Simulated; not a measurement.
# Tl2K2O2, a composed functional: a self-consistent calculation at fixed positions

Program: an electronic-structure code (development build), plane waves with its own PAW datasets. The cell is strained, with displaced atoms. It was generated, and needn't be a real material.

## Input

Lengths are in Å, energies in eV and positions fractional. Keys for the starting density, mixing and convergence are left out.

```yaml
crystal:
  lattice:
    - [0.017635, 3.536653, -0.000946]
    - [6.394925, -1.736987, 0.050026]
    - [1.730236, 0.01027, -5.770471]
  atoms:
    - { symbol: Tl, position: [0.3605, 0.719655, 0.857257] }
    - { symbol: Tl, position: [0.629808, 0.275635, 0.149017] }
    - { symbol: K, position: [0.113429, 0.26135, 0.655869] }
    - { symbol: K, position: [0.874992, 0.745108, 0.353115] }
    - { symbol: O, position: [0.750076, 0.498921, 0.749076] }
    - { symbol: O, position: [0.252223, 0.506619, 0.234883] }
kpoints:
  mp_grid: { grid: [5, 3, 3], shift: [0.5, 0.0, 0.5] }
magnetization:
  spin_polarized: false
scf:
  occupations: { method: fermi_dirac }
  lower_state_search: "off"
hamiltonian:
  pseudopotentials: { kind: paw }
  xc: { exchange: rpbe, correlation: pbe }
basis:
  ecutwfc: 420
```

## Result

- Free energy: -27140.8309 eV per cell, -4523.4718 eV per atom (its zero depends on the PAW datasets)
- Energy extrapolated to zero smearing: -27140.8309 eV per cell
- Valence electrons: 56
- k-points at the start of the run: 23
- Spin: not polarised

Electrons near each atom are the smooth valence density's integral over a sphere (radii in Å: Tl 1.40, K 1.40, O 0.95). The spheres may overlap, only waves up to 11 Å⁻¹ are summed, and the values aren't ionic charges.

| Atom | Electrons |
|---|---|
| Tl 1 | 11.32 |
| Tl 2 | 11.29 |
| K 3 | 7.95 |
| K 4 | 7.95 |
| O 5 | 5.59 |
| O 6 | 5.59 |

Long-wave Fourier components of the smooth valence density, as the integral over the cell of the density times exp(-iG·r), in electrons:

| h k l | d, Å | Re | Im |
|---|---|---|---|
| 0 1 0 | 6.148 | -16.0 | 0.18 |
| 0 0 1 | 5.784 | 4.89 | 0.04 |
| 0 1 1 | 4.962 | -6.25 | -0.49 |
| 0 1 -1 | 3.724 | 1.54 | 0.37 |
| 1 0 0 | 3.407 | -2.35 | -0.01 |
| 1 -1 0 | 3.390 | -2.81 | 0.25 |
| 0 2 1 | 3.097 | 0.50 | -0.39 |
| 0 2 0 | 3.074 | -14.4 | -0.28 |
| 1 0 1 | 3.041 | -5.22 | -0.36 |
| 1 -1 -1 | 3.028 | -3.27 | 0.71 |
| 0 1 2 | 2.954 | -12.7 | 1.76 |
| 0 0 2 | 2.892 | -15.7 | -0.58 |
| 1 0 -1 | 2.840 | -13.7 | -1.74 |
| 1 -1 1 | 2.832 | -13.9 | 0.30 |

This state isn't known to be the ground state.
